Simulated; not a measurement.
# Cd4As8, a composed functional: a self-consistent calculation at fixed positions

Program: an electronic-structure code (development build), plane waves with its own PAW datasets. The cell is a known structure type with other elements put in, then strained and with its atoms displaced. It was generated, and needn't be a real material.

## Input

Lengths are in Å, energies in eV and positions fractional. Keys for the starting density, mixing and convergence are left out.

```yaml
crystal:
  lattice:
    - [3.750032, 4.526546, -0.240883]
    - [3.730003, -4.508906, -0.099483]
    - [1.734517, 0.121048, -7.718355]
  atoms:
    - { symbol: Cd, position: [0.181678, 0.850263, 0.972158] }
    - { symbol: Cd, position: [0.816976, 0.156091, 0.504326] }
    - { symbol: Cd, position: [0.672957, 0.396131, 0.944168] }
    - { symbol: Cd, position: [0.365132, 0.666596, 0.405864] }
    - { symbol: As, position: [0.151072, 0.101826, 0.643467] }
    - { symbol: As, position: [0.091801, 0.159841, 0.182311] }
    - { symbol: As, position: [0.023662, 0.436178, 0.963185] }
    - { symbol: As, position: [0.445941, 0.039187, 0.465355] }
    - { symbol: As, position: [0.397603, 0.327987, 0.23652] }
    - { symbol: As, position: [0.353933, 0.435325, 0.732023] }
    - { symbol: As, position: [0.611247, 0.90941, 0.940268] }
    - { symbol: As, position: [0.906277, 0.622362, 0.445616] }
kpoints:
  mp_grid: { grid: [3, 3, 3], shift: [0.5, 0.5, 0.0] }
magnetization:
  spin_polarized: false
scf:
  occupations: { method: fermi_dirac }
  lower_state_search: "off"
hamiltonian:
  pseudopotentials: { kind: paw }
  xc: { exchange: { pbe: 0.24, b88: 0.76 }, correlation: pbe }
basis:
  ecutwfc: 420
```

## Result

- Free energy: -71980.4328 eV per cell, -5998.3694 eV per atom (its zero depends on the PAW datasets)
- Energy extrapolated to zero smearing: -71980.3172 eV per cell
- Valence electrons: 200
- k-points at the start of the run: 14
- Spin: not polarised

Electrons near each atom are the smooth valence density's integral over a sphere (radii in Å: Cd 1.40, As 1.40). The spheres may overlap, only waves up to 11 Å⁻¹ are summed, and the values aren't ionic charges.

| Atom | Electrons |
|---|---|
| Cd 1 | 18.93 |
| Cd 2 | 19.07 |
| Cd 3 | 19.24 |
| Cd 4 | 19.04 |
| As 5 | 14.48 |
| As 6 | 14.59 |
| As 7 | 14.82 |
| As 8 | 14.83 |
| As 9 | 14.69 |
| As 10 | 14.15 |
| As 11 | 13.88 |
| As 12 | 13.83 |

Long-wave Fourier components of the smooth valence density, as its integral over the cell times exp(-iG·r), in electrons:

| h k l | d, Å | Re | Im |
|---|---|---|---|
| 0 0 1 | 7.629 | -1.73 | -1.40 |
| 0 1 0 | 5.649 | -0.99 | -23.5 |
| 1 0 0 | 5.633 | -3.64 | -24.2 |
| 1 0 1 | 5.113 | -0.31 | 3.15 |
| 0 1 1 | 5.010 | -12.0 | 1.82 |
| 1 -1 0 | 4.516 | -7.06 | 0.48 |
| 0 1 -1 | 4.182 | -12.5 | 1.82 |
| 1 0 -1 | 4.112 | 12.6 | -0.58 |
| 1 -1 1 | 3.940 | 0.01 | -18.6 |
| 1 -1 -1 | 3.835 | -2.90 | -15.0 |
| 0 0 2 | 3.814 | 52.6 | 29.3 |
| 1 1 1 | 3.658 | 0.61 | -5.83 |
| 1 1 0 | 3.612 | 14.3 | -10.6 |
| 1 0 2 | 3.550 | -3.85 | 11.5 |

This state isn't known to be the ground state.
